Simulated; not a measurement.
# Ta6W2, PBEsol: a self-consistent calculation at fixed positions

Program: an electronic-structure code (development build), plane waves with its own PAW datasets. The cell is disordered. It was generated, and needn't be a real material.

## Input

Lengths are in Å, energies in eV and positions fractional. Keys for the starting density, mixing and convergence are left out.

```yaml
crystal:
  lattice:
    - [5.433598, 0.028633, -0.109611]
    - [0.109562, 5.504327, 0.655463]
    - [0.673119, -0.602065, 4.787047]
  atoms:
    - { symbol: Ta, position: [0.497685, 0.404165, 0.296973] }
    - { symbol: Ta, position: [0.780944, 0.179651, 0.650501] }
    - { symbol: Ta, position: [0.313579, 0.964595, 0.401478] }
    - { symbol: Ta, position: [0.923305, 0.067214, 0.132012] }
    - { symbol: Ta, position: [0.510293, 0.673591, 0.755598] }
    - { symbol: Ta, position: [0.992438, 0.627733, 0.625257] }
    - { symbol: W, position: [0.119557, 0.628183, 0.110321] }
    - { symbol: W, position: [0.314519, 0.245024, 0.843787] }
kpoints:
  mp_grid: { grid: [4, 3, 4], shift: [0.0, 0.0, 0.0] }
magnetization:
  spin_polarized: false
scf:
  occupations: { method: fermi_dirac }
  lower_state_search: "off"
hamiltonian:
  pseudopotentials: { kind: paw }
  xc: pbesol
basis:
  ecutwfc: 420
```

## Result

- Free energy: -79344.8621 eV per cell, -9918.1078 eV per atom (its zero depends on the PAW datasets)
- Energy extrapolated to zero smearing: -79344.7309 eV per cell
- Valence electrons: 106
- k-points at the start of the run: 26
- Spin: not polarised

Electrons near each atom are the smooth valence density's integral over a sphere (radii in Å: Ta 1.40, W 1.40). The spheres may overlap, only waves up to 11 Å⁻¹ are summed, and the values aren't ionic charges.

| Atom | Electrons |
|---|---|
| Ta 1 | 11.51 |
| Ta 2 | 11.53 |
| Ta 3 | 11.58 |
| Ta 4 | 11.53 |
| Ta 5 | 11.60 |
| Ta 6 | 11.63 |
| W 7 | 13.03 |
| W 8 | 12.88 |

Long-wave Fourier components of the smooth valence density, as its integral over the cell times exp(-iG·r), in electrons:

| h k l | d, Å | Re | Im |
|---|---|---|---|
| 0 1 0 | 5.543 | -4.10 | -3.73 |
| 1 0 0 | 5.396 | 0.60 | -11.8 |
| 0 0 1 | 4.838 | -2.35 | 4.50 |
| 1 1 0 | 3.912 | 10.7 | 10.2 |
| 1 0 1 | 3.833 | -0.06 | -9.94 |
| 1 -1 0 | 3.822 | -1.50 | -3.48 |
| 0 1 -1 | 3.656 | -2.81 | 2.51 |
| 0 1 1 | 3.633 | -1.85 | -6.31 |
| 1 0 -1 | 3.408 | 11.2 | -1.53 |
| 1 1 1 | 3.170 | 4.08 | -3.46 |
| 1 -1 1 | 3.136 | 3.05 | 9.02 |
| 1 1 -1 | 2.928 | -4.34 | 17.3 |
| 1 -1 -1 | 2.878 | 13.7 | 7.67 |
| 0 2 0 | 2.771 | -2.99 | -19.0 |

This state isn't known to be the ground state.
